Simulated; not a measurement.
# Nb4Ni4Ge4, r2SCAN with spin-orbit coupling: a self-consistent calculation at fixed positions

Program: an electronic-structure code (development build), plane waves with its own PAW datasets. The cell is strained, with displaced atoms. It was generated, and needn't be a real material.

## Input

Lengths are in Å, energies in eV and positions fractional. Keys for the starting density, mixing and convergence are left out.

```yaml
crystal:
  lattice:
    - [6.524042, -0.049852, -0.069979]
    - [-0.029768, 3.885256, -0.040003]
    - [-0.080027, -0.076609, 7.414228]
  atoms:
    - { symbol: Nb, position: [0.019377, 0.214194, 0.682199] }
    - { symbol: Nb, position: [0.489662, 0.733332, 0.183595] }
    - { symbol: Nb, position: [0.519485, 0.254584, 0.829778] }
    - { symbol: Nb, position: [0.99345, 0.743188, 0.324456] }
    - { symbol: Ni, position: [0.150493, 0.235332, 0.073001] }
    - { symbol: Ni, position: [0.331831, 0.741438, 0.570045] }
    - { symbol: Ni, position: [0.653094, 0.245447, 0.422663] }
    - { symbol: Ni, position: [0.847772, 0.76132, 0.937162] }
    - { symbol: Ge, position: [0.283811, 0.253891, 0.387411] }
    - { symbol: Ge, position: [0.214345, 0.755331, 0.885553] }
    - { symbol: Ge, position: [0.778962, 0.223342, 0.118044] }
    - { symbol: Ge, position: [0.721808, 0.752158, 0.609279] }
kpoints:
  mp_grid: { grid: [3, 5, 3], shift: [0.0, 0.5, 0.0] }
magnetization:
  noncollinear: true
  spin_orbit: true
scf:
  occupations: { method: fermi_dirac }
hamiltonian:
  pseudopotentials: { kind: paw_fr }
  xc: r2scan
basis:
  ecutwfc: 500
```

## Result

- Free energy: -58813.8838 eV per cell, -4901.1570 eV per atom (its zero depends on the PAW datasets)
- Energy extrapolated to zero smearing: -58813.7549 eV per cell
- Valence electrons: 180
- k-points at the start of the run: 23
- Spin: spinor wavefunctions, with every site's spin moment under 0.01 μB

Electrons near each atom are the smooth valence density's integral over a sphere (radii in Å: Nb 1.40, Ni 1.38, Ge 1.40). The spheres may overlap, only waves up to 11 Å⁻¹ are summed, and the values aren't ionic charges.

| Atom | Electrons |
|---|---|
| Nb 1 | 11.13 |
| Nb 2 | 11.09 |
| Nb 3 | 11.06 |
| Nb 4 | 11.11 |
| Ni 5 | 17.81 |
| Ni 6 | 17.85 |
| Ni 7 | 17.85 |
| Ni 8 | 17.85 |
| Ge 9 | 13.40 |
| Ge 10 | 13.35 |
| Ge 11 | 13.42 |
| Ge 12 | 13.28 |

Long-wave Fourier components of the smooth valence density, as the integral over the cell of the density times exp(-iG·r), in electrons:

| h k l | d, Å | Re | Im |
|---|---|---|---|
| 0 0 1 | 7.412 | 0.20 | -2.34 |
| 1 0 0 | 6.522 | 1.87 | -0.81 |
| 1 0 -1 | 4.950 | 20.4 | 0.31 |
| 1 0 1 | 4.844 | 23.7 | 3.22 |
| 0 1 0 | 3.884 | 4.61 | 0.33 |
| 0 0 2 | 3.706 | 23.4 | 0.87 |
| 0 1 -1 | 3.470 | 27.6 | -1.79 |
| 0 1 1 | 3.411 | -21.5 | 0.29 |
| 1 -1 0 | 3.361 | 3.34 | 0.24 |
| 1 1 0 | 3.315 | 5.28 | 4.39 |
| 2 0 0 | 3.261 | -30.1 | -3.42 |
| 1 0 -2 | 3.253 | 0.46 | 2.46 |
| 1 0 2 | 3.192 | 1.97 | -2.25 |
| 1 -1 1 | 3.068 | 13.3 | 1.05 |

This state isn't known to be the ground state.
